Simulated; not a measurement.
# SnSe3Cu2Zn, PBE: a self-consistent calculation at fixed positions

Program: an electronic-structure code (development build), plane waves with its own PAW datasets. The cell is a crystal's, with a point defect. It was generated, and needn't be a real material.

## Input

Lengths are in Å, energies in eV and positions fractional. Keys for the starting density, mixing and convergence are left out.

```yaml
crystal:
  lattice:
    - [-0.005747, 5.696147, -0.033304]
    - [5.692107, -0.005747, 0.002641]
    - [2.840548, 2.878391, -5.689018]
  atoms:
    - { symbol: Sn, position: [0.509527, 0.487274, 0.023564] }
    - { symbol: Se, position: [0.622249, 0.575885, 0.296256] }
    - { symbol: Se, position: [0.352624, 0.884961, 0.77569] }
    - { symbol: Se, position: [0.113671, 0.159952, 0.259745] }
    - { symbol: Cu, position: [0.725645, 0.219848, 0.536608] }
    - { symbol: Cu, position: [0.260693, 0.810953, 0.454031] }
    - { symbol: Zn, position: [0.999532, 0.007278, 0.001197] }
kpoints:
  mp_grid: { grid: [4, 4, 3], shift: [0.0, 0.5, 0.0] }
magnetization:
  spin_polarized: false
scf:
  occupations: { method: fermi_dirac }
  lower_state_search: "off"
hamiltonian:
  pseudopotentials: { kind: paw }
  xc: pbe
basis:
  ecutwfc: 420
```

## Result

- Free energy: -39000.7466 eV per cell, -5571.5352 eV per atom (its zero depends on the PAW datasets)
- Energy extrapolated to zero smearing: -39000.7409 eV per cell
- Valence electrons: 112
- k-points at the start of the run: 24
- Spin: not polarised

Electrons near each atom are the smooth valence density's integral over a sphere (radii in Å: Sn 1.40, Se 1.40, Cu 1.40, Zn 1.40). The spheres may overlap, only waves up to 11 Å⁻¹ are summed, and the values aren't ionic charges.

| Atom | Electrons |
|---|---|
| Sn 1 | 12.35 |
| Se 2 | 15.17 |
| Se 3 | 15.15 |
| Se 4 | 15.27 |
| Cu 5 | 18.58 |
| Cu 6 | 18.34 |
| Zn 7 | 11.12 |

Long-wave Fourier components of the smooth valence density, as its integral over the cell times exp(-iG·r), in electrons:

| h k l | d, Å | Re | Im |
|---|---|---|---|
| 0 0 1 | 5.673 | -14.3 | -16.5 |
| 1 0 1 | 5.114 | 6.21 | -11.2 |
| 0 1 0 | 5.090 | 14.3 | 1.54 |
| 0 1 1 | 5.086 | -11.6 | 15.1 |
| 1 0 0 | 5.067 | -12.4 | -9.88 |
| 1 -1 0 | 4.030 | -0.26 | -8.09 |
| 1 1 1 | 4.022 | -25.1 | 0.16 |
| 1 -1 1 | 3.300 | 41.1 | -30.0 |
| 1 1 2 | 3.293 | 56.1 | 30.8 |
| 1 -1 -1 | 3.272 | 39.2 | 36.6 |
| 1 1 0 | 3.269 | 48.1 | -35.5 |
| 1 0 2 | 3.168 | 16.7 | 7.78 |
| 0 1 -1 | 3.151 | 0.68 | -11.8 |
| 0 1 2 | 3.149 | -16.1 | -2.57 |

This state isn't known to be the ground state.
